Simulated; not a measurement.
# GaSb, r2SCAN with spin-orbit coupling: a self-consistent calculation at fixed positions

Program: an electronic-structure code (development build), plane waves with its own PAW datasets. The cell matches entry 9008847 of the Crystallography Open Database, at 1.035 times its volume per atom.

## Input

Lengths are in Å, energies in eV and positions fractional. Keys for the starting density, mixing and convergence are left out.

```yaml
crystal:
  lattice:
    - [0.0, 3.093996, 3.093996]
    - [3.093996, 0.0, 3.093996]
    - [3.093996, 3.093996, 0.0]
  atoms:
    - { symbol: Ga, position: [0.0, 0.0, 0.0] }
    - { symbol: Sb, position: [0.25, 0.25, 0.25] }
kpoints:
  mp_grid: { grid: [5, 5, 5], shift: [0.0, 0.0, 0.0] }
magnetization:
  noncollinear: true
  spin_orbit: true
scf:
  occupations: { method: gaussian, width: 0.2406 }
hamiltonian:
  pseudopotentials: { kind: paw_fr }
  xc: r2scan
basis:
  ecutwfc: 500
```

## Result

- Free energy: -10276.5231 eV per cell, -5138.2616 eV per atom (its zero depends on the PAW datasets)
- Energy extrapolated to zero smearing: -10276.5214 eV per cell
- Valence electrons: 28
- k-points at the start of the run: 10
- Spin: spinor wavefunctions, with every site's spin moment under 0.01 μB

Electrons near each atom are the smooth valence density's integral over a sphere (radii in Å: Ga 1.40, Sb 1.40). The spheres may overlap, only waves up to 11 Å⁻¹ are summed, and the values aren't ionic charges.

| Atom | Electrons |
|---|---|
| Ga 1 | 12.05 |
| Sb 2 | 13.15 |

Long-wave Fourier components of the smooth valence density, as its integral over the cell times exp(-iG·r), in electrons:

| h k l | d, Å | Re | Im |
|---|---|---|---|
| 0 0 1 | 3.573 | 9.90 | -10.1 |
| 0 1 0 | 3.573 | 9.90 | -10.1 |
| 1 0 0 | 3.573 | 9.90 | -10.1 |
| 1 1 1 | 3.573 | 9.90 | 10.1 |
| 0 1 1 | 3.094 | 0.10 | 0.00 |
| 1 0 1 | 3.094 | 0.10 | 0.00 |
| 1 1 0 | 3.094 | 0.10 | 0.00 |
| 0 1 -1 | 2.188 | 13.9 | 0.00 |
| 1 0 -1 | 2.188 | 13.9 | 0.00 |
| 1 1 2 | 2.188 | 13.9 | 0.00 |
| 1 2 1 | 2.188 | 13.9 | 0.00 |
| 1 -1 0 | 2.188 | 13.9 | 0.00 |
| 2 1 1 | 2.188 | 13.9 | 0.00 |
| 0 1 2 | 1.866 | 6.50 | 5.29 |

This state isn't known to be the ground state.
